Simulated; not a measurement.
# PdRb2Br6, a composed functional: a self-consistent calculation at fixed positions

Program: an electronic-structure code (development build), plane waves with its own PAW datasets. The cell is strained, with displaced atoms. It was generated, and needn't be a real material.

## Input

Lengths are in Å, energies in eV and positions fractional. Keys for the starting density, mixing and convergence are left out.

```yaml
crystal:
  lattice:
    - [0.057287, 5.240614, 5.340939]
    - [4.961365, 0.090941, 5.307285]
    - [4.938089, 5.183684, 0.114217]
  atoms:
    - { symbol: Pd, position: [0.996366, 0.02275, 0.956113] }
    - { symbol: Rb, position: [0.247984, 0.305972, 0.22196] }
    - { symbol: Rb, position: [0.718511, 0.812943, 0.750701] }
    - { symbol: Br, position: [0.782108, 0.262675, 0.234758] }
    - { symbol: Br, position: [0.285116, 0.739529, 0.218335] }
    - { symbol: Br, position: [0.213664, 0.79342, 0.781235] }
    - { symbol: Br, position: [0.755263, 0.246271, 0.745056] }
    - { symbol: Br, position: [0.242468, 0.264024, 0.757359] }
    - { symbol: Br, position: [0.727164, 0.783686, 0.206823] }
kpoints:
  mp_grid: { grid: [2, 2, 2], shift: [0, 0, 0] }
magnetization:
  spin_polarized: false
scf:
  occupations: { method: fermi_dirac }
hamiltonian:
  pseudopotentials: { kind: paw }
  xc:
    exchange: hjs_pbesol
    correlation: pbesol
    exx: { coeff: 0.297, omega: 0.192 }
basis:
  ecutwfc: 420
```

## Result

The hybrid ran on the mesh above. Its free energy and density were then corrected to a 3×3×3 mesh, by adding the change that a PBEsol run showed between the two meshes.

- Free energy: -29936.6976 eV per cell, -3326.2997 eV per atom (its zero depends on the PAW datasets)
- Valence electrons: 78
- k-points at the start of the run: 8
- Spin: not polarised

Electrons near each atom are the smooth valence density's integral over a sphere (radii in Å: Pd 1.40, Rb 1.40, Br 1.40). The spheres may overlap, only waves up to 11 Å⁻¹ are summed, and the values aren't ionic charges.

| Atom | Electrons |
|---|---|
| Pd 1 | 17.68 |
| Rb 2 | 7.45 |
| Rb 3 | 7.47 |
| Br 4 | 6.08 |
| Br 5 | 6.01 |
| Br 6 | 6.74 |
| Br 7 | 6.13 |
| Br 8 | 6.02 |
| Br 9 | 6.00 |

Long-wave Fourier components of the smooth valence density, as its integral over the cell times exp(-iG·r), in electrons:

| h k l | d, Å | Re | Im |
|---|---|---|---|
| 1 1 1 | 6.001 | 14.2 | 2.15 |
| 1 0 0 | 5.910 | 15.3 | 0.33 |
| 0 1 0 | 5.866 | 17.4 | -2.64 |
| 0 0 1 | 5.831 | 20.7 | 4.43 |
| 1 1 0 | 5.265 | 12.6 | -0.28 |
| 1 0 1 | 5.165 | 11.4 | 3.83 |
| 0 1 1 | 4.921 | 12.8 | 9.09 |
| 2 1 1 | 3.740 | 15.4 | -0.40 |
| 0 1 -1 | 3.636 | 13.8 | -8.37 |
| 1 2 1 | 3.623 | 14.5 | -1.03 |
| 1 1 2 | 3.574 | 14.1 | 6.51 |
| 1 0 -1 | 3.567 | 15.0 | -5.11 |
| 1 -1 0 | 3.551 | 14.2 | 8.43 |
| 2 2 1 | 3.190 | 11.6 | 0.83 |

This state isn't known to be the ground state.
